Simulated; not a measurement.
# TiN4H12, r2SCAN: a self-consistent calculation at fixed positions

Program: an electronic-structure code (development build), plane waves with its own PAW datasets. The system is an isolated atom, molecule or cluster in a periodic box.

## Input

Lengths are in Å, energies in eV and positions fractional. Keys for the starting density, mixing and convergence are left out.

```yaml
crystal:
  lattice:
    - [13.935616, 0.0, 0.0]
    - [0.0, 13.935616, 0.0]
    - [0.0, 0.0, 13.935616]
  atoms:
    - { symbol: Ti, position: [0.5, 0.5, 0.5], spin: 1 }
    - { symbol: "N", position: [0.65767137, 0.5, 0.5] }
    - { symbol: H, position: [0.684021121, 0.5, 0.568286279] }
    - { symbol: H, position: [0.684021121, 0.440862348, 0.465856861] }
    - { symbol: H, position: [0.684021121, 0.559137652, 0.465856861] }
    - { symbol: "N", position: [0.5, 0.65767137, 0.5] }
    - { symbol: H, position: [0.5, 0.684021121, 0.568286279] }
    - { symbol: H, position: [0.559137652, 0.684021121, 0.465856861] }
    - { symbol: H, position: [0.440862348, 0.684021121, 0.465856861] }
    - { symbol: "N", position: [0.34232863, 0.5, 0.5] }
    - { symbol: H, position: [0.315978879, 0.5, 0.568286279] }
    - { symbol: H, position: [0.315978879, 0.559137652, 0.465856861] }
    - { symbol: H, position: [0.315978879, 0.440862348, 0.465856861] }
    - { symbol: "N", position: [0.5, 0.34232863, 0.5] }
    - { symbol: H, position: [0.5, 0.315978879, 0.568286279] }
    - { symbol: H, position: [0.440862348, 0.315978879, 0.465856861] }
    - { symbol: H, position: [0.559137652, 0.315978879, 0.465856861] }
kpoints:
  mp_grid: { grid: [1, 1, 1], shift: [0.0, 0.0, 0.0] }
magnetization:
  spin_polarized: true
scf:
  occupations: { method: fermi_dirac }
hamiltonian:
  pseudopotentials: { kind: paw }
  xc: r2scan
basis:
  ecutwfc: 500
```

## Result

- Free energy: -4236.9964 eV per cell, -249.2351 eV per atom (its zero depends on the PAW datasets)
- Energy extrapolated to zero smearing: -4236.9813 eV per cell
- Valence electrons: 44
- k-points at the start of the run: 1 (the crystal's symmetry wasn't imposed)
- Spin: collinear
- Total spin moment of the cell: about 2.0 μB

Electrons near each atom are the smooth valence density's integral over a sphere (radii in Å: Ti 1.40, N 1.02, H 0.66). The spheres may overlap, only waves up to 11 Å⁻¹ are summed, and the values aren't ionic charges. The spin moments are the program's own, from other spheres that don't overlap.

| Atom | Electrons | Spin moment, μB |
|---|---|---|
| Ti 1 | 10.99 | 1.42 |
| N 2 | 5.51 | -0.01 |
| H 3 | 0.95 | 0.00 |
| H 4 | 0.95 | 0.00 |
| H 5 | 0.95 | 0.00 |
| N 6 | 5.51 | -0.01 |
| H 7 | 0.95 | 0.00 |
| H 8 | 0.95 | 0.00 |
| H 9 | 0.95 | 0.00 |
| N 10 | 5.51 | -0.01 |
| H 11 | 0.95 | 0.00 |
| H 12 | 0.95 | 0.00 |
| H 13 | 0.95 | 0.00 |
| N 14 | 5.51 | -0.01 |
| H 15 | 0.95 | 0.00 |
| H 16 | 0.95 | 0.00 |
| H 17 | 0.95 | 0.00 |

Long-wave Fourier components of the smooth valence density, as its integral over the cell times exp(-iG·r), in electrons:

| h k l | d, Å | Re | Im |
|---|---|---|---|
| 0 0 1 | 13.936 | -42.2 | -0.04 |
| 0 1 0 | 13.936 | -34.8 | 0.00 |
| 1 0 0 | 13.936 | -34.8 | 0.00 |
| 0 1 1 | 9.854 | 33.5 | -0.02 |
| 0 1 -1 | 9.854 | 33.5 | 0.02 |
| 1 0 1 | 9.854 | 33.5 | -0.02 |
| 1 0 -1 | 9.854 | 33.5 | 0.02 |
| 1 1 0 | 9.854 | 26.4 | 0.00 |
| 1 -1 0 | 9.854 | 26.5 | 0.00 |
| 1 1 1 | 8.046 | -25.4 | 0.05 |
| 1 1 -1 | 8.046 | -25.4 | -0.05 |
| 1 -1 1 | 8.046 | -25.5 | 0.01 |
| 1 -1 -1 | 8.046 | -25.5 | -0.01 |
| 0 0 2 | 6.968 | 37.8 | 0.24 |

This state isn't known to be the ground state.
